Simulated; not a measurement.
# Ga2Y, PBE: a self-consistent calculation at fixed positions

Program: an electronic-structure code (development build), plane waves with its own PAW datasets. The cell is strained, with displaced atoms. It was generated, and needn't be a real material.

## Input

Lengths are in Å, energies in eV and positions fractional. Keys for the starting density, mixing and convergence are left out.

```yaml
crystal:
  lattice:
    - [2.137345, 3.78474, 0.037625]
    - [-2.173103, 3.805385, -0.038915]
    - [0.074741, -0.000727, 4.172674]
  atoms:
    - { symbol: Ga, position: [0.332202, 0.332398, 0.490536] }
    - { symbol: Ga, position: [0.668427, 0.667016, 0.499318] }
    - { symbol: "Y", position: [0.015912, 0.989231, 0.98278] }
kpoints:
  mp_grid: { grid: [5, 5, 4], shift: [0.5, 0.0, 0.0] }
magnetization:
  spin_polarized: false
scf:
  occupations: { method: fermi_dirac }
  lower_state_search: "off"
hamiltonian:
  pseudopotentials: { kind: paw }
  xc: pbe
basis:
  ecutwfc: 420
```

## Result

- Free energy: -11416.5860 eV per cell, -3805.5287 eV per atom (its zero depends on the PAW datasets)
- Energy extrapolated to zero smearing: -11416.5552 eV per cell
- Valence electrons: 37
- k-points at the start of the run: 51
- Spin: not polarised

Electrons near each atom are the smooth valence density's integral over a sphere (radii in Å: Ga 1.40, Y 1.40). The spheres may overlap, only waves up to 11 Å⁻¹ are summed, and the values aren't ionic charges.

| Atom | Electrons |
|---|---|
| Ga 1 | 12.19 |
| Ga 2 | 12.20 |
| Y 3 | 8.76 |

Long-wave Fourier components of the smooth valence density, as its integral over the cell times exp(-iG·r), in electrons:

| h k l | d, Å | Re | Im |
|---|---|---|---|
| 0 0 1 | 4.171 | -14.0 | 0.11 |
| 1 1 0 | 3.795 | -3.90 | -0.21 |
| 0 1 0 | 3.762 | -3.62 | 0.43 |
| 1 0 0 | 3.732 | -3.57 | -0.63 |
| 0 1 -1 | 2.838 | 14.0 | -0.47 |
| 1 0 1 | 2.825 | 13.0 | 0.28 |
| 1 1 -1 | 2.807 | 13.2 | -0.94 |
| 1 1 1 | 2.807 | 14.1 | 0.66 |
| 0 1 1 | 2.751 | 12.7 | 1.08 |
| 1 0 -1 | 2.739 | 13.4 | -1.25 |
| 1 2 0 | 2.191 | 18.1 | 0.14 |
| 2 1 0 | 2.173 | 18.0 | -0.47 |
| 1 -1 0 | 2.154 | 17.8 | -0.60 |
| 0 0 2 | 2.085 | 17.2 | 1.57 |

This state isn't known to be the ground state.
